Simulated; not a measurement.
# Cr4S8In2, PBE: a self-consistent calculation at fixed positions

Program: an electronic-structure code (development build), plane waves with its own PAW datasets. The cell is a known structure type with other elements put in, then strained and with its atoms displaced. It was generated, and needn't be a real material.

## Input

Lengths are in Å, energies in eV and positions fractional. Keys for the starting density, mixing and convergence are left out.

```yaml
crystal:
  lattice:
    - [0.005603, 5.191447, 5.322217]
    - [5.081413, 0.078763, 5.249057]
    - [5.05644, 5.093313, 0.103736]
  atoms:
    - { symbol: Cr, position: [0.606647, 0.653482, 0.640497] }
    - { symbol: Cr, position: [0.118689, 0.654411, 0.591782] }
    - { symbol: Cr, position: [0.607777, 0.676608, 0.075051] }
    - { symbol: Cr, position: [0.625454, 0.098197, 0.683879] }
    - { symbol: S, position: [0.399749, 0.436327, 0.400951] }
    - { symbol: S, position: [0.430366, 0.846149, 0.844278] }
    - { symbol: S, position: [0.43446, 0.353332, 0.834588] }
    - { symbol: S, position: [0.837972, 0.413781, 0.875833] }
    - { symbol: S, position: [0.816756, 0.36631, 0.432893] }
    - { symbol: S, position: [0.894152, 0.851278, 0.835661] }
    - { symbol: S, position: [0.344328, 0.883578, 0.36443] }
    - { symbol: S, position: [0.868439, 0.86736, 0.390621] }
    - { symbol: In, position: [0.038014, 0.987692, 0.976082] }
    - { symbol: In, position: [0.285029, 0.295829, 0.226889] }
kpoints:
  mp_grid: { grid: [3, 3, 3], shift: [0.0, 0.5, 0.0] }
magnetization:
  spin_polarized: false
scf:
  occupations: { method: fermi_dirac }
  lower_state_search: "off"
hamiltonian:
  pseudopotentials: { kind: paw }
  xc: pbe
basis:
  ecutwfc: 420
```

## Result

- Free energy: -31925.1865 eV per cell, -2280.3705 eV per atom (its zero depends on the PAW datasets)
- Energy extrapolated to zero smearing: -31924.8577 eV per cell
- Valence electrons: 130
- k-points at the start of the run: 14
- Spin: not polarised

Electrons near each atom are the smooth valence density's integral over a sphere (radii in Å: Cr 1.40, S 1.32, In 1.40). The spheres may overlap, only waves up to 11 Å⁻¹ are summed, and the values aren't ionic charges.

| Atom | Electrons |
|---|---|
| Cr 1 | 13.64 |
| Cr 2 | 13.66 |
| Cr 3 | 13.58 |
| Cr 4 | 13.77 |
| S 5 | 5.48 |
| S 6 | 5.95 |
| S 7 | 5.57 |
| S 8 | 5.38 |
| S 9 | 5.24 |
| S 10 | 5.57 |
| S 11 | 5.34 |
| S 12 | 5.41 |
| In 13 | 11.62 |
| In 14 | 11.51 |

Long-wave Fourier components of the smooth valence density, as its integral over the cell times exp(-iG·r), in electrons:

| h k l | d, Å | Re | Im |
|---|---|---|---|
| 1 1 1 | 5.997 | -6.37 | -11.8 |
| 1 0 0 | 5.989 | -14.6 | 6.93 |
| 0 1 0 | 5.879 | -4.00 | 17.5 |
| 0 0 1 | 5.840 | -4.11 | 17.0 |
| 1 1 0 | 5.231 | 2.18 | 3.02 |
| 1 0 1 | 5.101 | -14.9 | -1.20 |
| 0 1 1 | 5.066 | 0.17 | 2.97 |
| 2 1 1 | 3.716 | 16.5 | -4.86 |
| 1 2 1 | 3.650 | 17.9 | -0.62 |
| 1 0 -1 | 3.628 | 17.1 | 4.63 |
| 1 -1 0 | 3.602 | 16.1 | 1.24 |
| 0 1 -1 | 3.591 | 18.9 | -6.88 |
| 1 1 2 | 3.587 | 17.4 | -4.16 |
| 2 2 1 | 3.172 | 12.2 | -23.1 |

This state isn't known to be the ground state.
